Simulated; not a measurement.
# F4Cs2Ag, PBE: a self-consistent calculation at fixed positions

Program: an electronic-structure code (development build), plane waves with its own PAW datasets. The cell is strained, with displaced atoms. It was generated, and needn't be a real material.

## Input

Lengths are in Å, energies in eV and positions fractional. Keys for the starting density, mixing and convergence are left out.

```yaml
crystal:
  lattice:
    - [0.011957, 4.596663, 0.027735]
    - [4.572923, 0.011957, 0.025542]
    - [2.252876, 2.261348, -7.207549]
  atoms:
    - { symbol: F, position: [0.134349, 0.121196, 0.707503] }
    - { symbol: F, position: [0.783784, 0.805081, 0.301892] }
    - { symbol: Cs, position: [0.443587, 0.366582, 0.261198] }
    - { symbol: Cs, position: [0.671119, 0.627349, 0.702069] }
    - { symbol: F, position: [0.483084, 0.99468, 0.016397] }
    - { symbol: F, position: [0.049364, 0.491169, 0.008335] }
    - { symbol: Ag, position: [0.948675, 0.014961, 0.996812] }
kpoints:
  mp_grid: { grid: [4, 4, 3], shift: [0.5, 0.5, 0.5] }
magnetization:
  spin_polarized: false
scf:
  occupations: { method: fermi_dirac, width: 0.0506 }
  lower_state_search: "off"
hamiltonian:
  pseudopotentials: { kind: paw }
  xc: pbe
basis:
  ecutwfc: 420
```

## Result

- Free energy: -22168.4443 eV per cell, -3166.9206 eV per atom (its zero depends on the PAW datasets)
- Energy extrapolated to zero smearing: -22168.4142 eV per cell
- Valence electrons: 65
- k-points at the start of the run: 24
- Spin: not polarised

Electrons near each atom are the smooth valence density's integral over a sphere (radii in Å: F 0.96, Cs 1.40, Ag 1.40). The spheres may overlap, only waves up to 11 Å⁻¹ are summed, and the values aren't ionic charges.

| Atom | Electrons |
|---|---|
| F 1 | 6.65 |
| F 2 | 6.65 |
| Cs 3 | 6.73 |
| Cs 4 | 6.69 |
| F 5 | 6.66 |
| F 6 | 6.65 |
| Ag 7 | 17.91 |

Long-wave Fourier components of the smooth valence density, as its integral over the cell times exp(-iG·r), in electrons:

| h k l | d, Å | Re | Im |
|---|---|---|---|
| 0 0 1 | 7.234 | 24.4 | -0.95 |
| 1 0 0 | 4.396 | 12.5 | 6.43 |
| 0 1 0 | 4.374 | 14.9 | -0.13 |
| 1 0 1 | 4.366 | 17.9 | 6.21 |
| 0 1 1 | 4.346 | 17.1 | -0.75 |
| 0 0 2 | 3.617 | 8.34 | -2.42 |
| 1 0 -1 | 3.347 | 6.91 | -4.59 |
| 0 1 -1 | 3.337 | 8.62 | -4.86 |
| 1 0 2 | 3.308 | 8.83 | 0.11 |
| 0 1 2 | 3.300 | 8.94 | -1.65 |
| 1 1 1 | 3.250 | 18.3 | 8.24 |
| 1 -1 0 | 3.233 | 18.8 | 4.70 |
| 1 1 0 | 2.983 | -3.33 | 0.83 |
| 1 -1 -1 | 2.953 | -3.93 | 5.54 |

This state isn't known to be the ground state.
